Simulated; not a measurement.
# NaPd3B, PBE: a self-consistent calculation at fixed positions

Program: an electronic-structure code (development build), plane waves with its own PAW datasets. The cell is a known structure type with other elements put in, then strained and with its atoms displaced. It was generated, and needn't be a real material.

## Input

Lengths are in Å, energies in eV and positions fractional. Keys for the starting density, mixing and convergence are left out.

```yaml
crystal:
  lattice:
    - [3.88349, -0.040338, 0.026456]
    - [-0.040338, 3.958849, 0.109419]
    - [0.026456, 0.109419, 3.962109]
  atoms:
    - { symbol: Na, position: [0.988882, 0.988576, 0.001194] }
    - { symbol: Pd, position: [0.999498, 0.500184, 0.495098] }
    - { symbol: Pd, position: [0.511386, 0.999173, 0.488578] }
    - { symbol: Pd, position: [0.489096, 0.501439, 0.013351] }
    - { symbol: B, position: [0.495572, 0.499736, 0.503233] }
kpoints:
  mp_grid: { grid: [5, 5, 5], shift: [0.0, 0.0, 0.0] }
magnetization:
  spin_polarized: false
scf:
  occupations: { method: fermi_dirac }
  lower_state_search: "off"
hamiltonian:
  pseudopotentials: { kind: paw }
  xc: pbe
basis:
  ecutwfc: 420
```

## Result

- Free energy: -22560.6913 eV per cell, -4512.1383 eV per atom (its zero depends on the PAW datasets)
- Energy extrapolated to zero smearing: -22560.6865 eV per cell
- Valence electrons: 66
- k-points at the start of the run: 63
- Spin: not polarised

Electrons near each atom are the smooth valence density's integral over a sphere (radii in Å: Na 1.40, Pd 1.40, B 1.15). The spheres may overlap, only waves up to 11 Å⁻¹ are summed, and the values aren't ionic charges.

| Atom | Electrons |
|---|---|
| Na 1 | 8.79 |
| Pd 2 | 17.89 |
| Pd 3 | 17.82 |
| Pd 4 | 17.83 |
| B 5 | 4.10 |

Long-wave Fourier components of the smooth valence density, as its integral over the cell times exp(-iG·r), in electrons:

| h k l | d, Å | Re | Im |
|---|---|---|---|
| 0 0 1 | 3.957 | -8.35 | -2.61 |
| 0 1 0 | 3.954 | -8.36 | 0.74 |
| 1 0 0 | 3.883 | -8.18 | 0.54 |
| 0 1 1 | 2.878 | -3.36 | 0.92 |
| 1 -1 0 | 2.800 | -3.29 | 1.67 |
| 1 0 1 | 2.792 | -3.29 | 0.23 |
| 1 0 -1 | 2.752 | -3.21 | -2.33 |
| 1 1 0 | 2.741 | -3.25 | 2.27 |
| 0 1 -1 | 2.723 | -3.14 | 0.09 |
| 1 -1 -1 | 2.317 | 31.8 | -0.12 |
| 1 1 1 | 2.307 | 31.8 | 0.88 |
| 1 -1 1 | 2.255 | 31.1 | 0.13 |
| 1 1 -1 | 2.204 | 30.1 | 0.62 |
| 0 0 2 | 1.979 | 27.3 | 0.16 |

This state isn't known to be the ground state.
